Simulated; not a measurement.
# Pr2O4, PBE with spin-orbit coupling: a self-consistent calculation at fixed positions

Program: an electronic-structure code (development build), plane waves with its own PAW datasets. The cell is a known structure type with other elements put in, at an estimated volume. It was generated, and needn't be a real material.

## Input

Lengths are in Å, energies in eV and positions fractional. Keys for the starting density, mixing and convergence are left out.

```yaml
crystal:
  lattice:
    - [2.777651, 2.777651, 5.555302]
    - [5.555302, 2.777651, 2.777651]
    - [2.777651, 5.555302, 2.777651]
  atoms:
    - { symbol: Pr, position: [0.0, 0.0, 0.0], spin: 2, spin_axis: [0.40825, 0.8165, 0.40825] }
    - { symbol: Pr, position: [0.5, 0.5, 0.5], spin: 2, spin_axis: [0.40825, 0.8165, 0.40825] }
    - { symbol: O, position: [0.125, 0.125, 0.125] }
    - { symbol: O, position: [0.625, 0.625, 0.625] }
    - { symbol: O, position: [0.375, 0.375, 0.375] }
    - { symbol: O, position: [0.875, 0.875, 0.875] }
kpoints:
  mp_grid: { grid: [5, 5, 5], shift: [0.0, 0.0, 0.0] }
magnetization:
  noncollinear: true
  spin_orbit: true
scf:
  occupations: { method: fermi_dirac, width: 0.0331 }
hamiltonian:
  pseudopotentials: { kind: paw_fr }
  xc: pbe
basis:
  ecutwfc: 420
```

## Result

- Free energy: -16161.1829 eV per cell, -2693.5305 eV per atom (its zero depends on the PAW datasets)
- Energy extrapolated to zero smearing: -16161.1687 eV per cell
- Valence electrons: 50
- k-points at the start of the run: 39
- Spin: spinor wavefunctions
- Total spin moment of the cell: about (0.0, 1.7, 0.0) μB

Electrons near each atom are the smooth valence density's integral over a sphere (radii in Å: Pr 1.40, O 0.95). The spheres may overlap, only waves up to 11 Å⁻¹ are summed, and the values aren't ionic charges. The spin moments are the program's own, under a smooth weight round each atom that overlaps its neighbours', so an atom can show some of a neighbour's spin and they needn't add up to the total.

| Atom | Electrons | Spin moment (x, y, z), μB |
|---|---|---|
| Pr 1 | 10.40 | 0.00, 0.97, 0.00 |
| Pr 2 | 10.40 | 0.00, 0.97, 0.00 |
| O 3 | 5.62 | 0.00, -0.08, 0.00 |
| O 4 | 5.62 | 0.00, -0.08, 0.00 |
| O 5 | 5.62 | 0.00, -0.08, 0.00 |
| O 6 | 5.62 | 0.00, -0.08, 0.00 |

Long-wave Fourier components of the smooth valence density, as its integral over the cell times exp(-iG·r), in electrons:

| h k l | d, Å | Re | Im |
|---|---|---|---|
| 2 2 2 | 3.207 | 12.2 | 0.00 |
| 0 1 1 | 3.207 | 12.2 | 0.00 |
| 1 0 1 | 3.207 | 12.2 | 0.00 |
| 1 1 0 | 3.207 | 12.2 | 0.00 |
| 1 2 1 | 2.778 | -7.29 | 0.00 |
| 2 1 1 | 2.778 | -7.29 | 0.00 |
| 1 1 2 | 2.778 | -7.30 | 0.00 |
| 0 1 -1 | 1.964 | 16.1 | 0.00 |
| 1 0 -1 | 1.964 | 16.1 | 0.00 |
| 1 -1 0 | 1.964 | 16.1 | 0.00 |
| 2 3 3 | 1.964 | 16.1 | 0.00 |
| 3 3 2 | 1.964 | 16.1 | 0.00 |
| 3 2 3 | 1.964 | 16.1 | 0.00 |
| 2 3 1 | 1.675 | 2.23 | 0.00 |

This state isn't known to be the ground state. An open f shell has many self-consistent states, and a run often ends in a higher one.
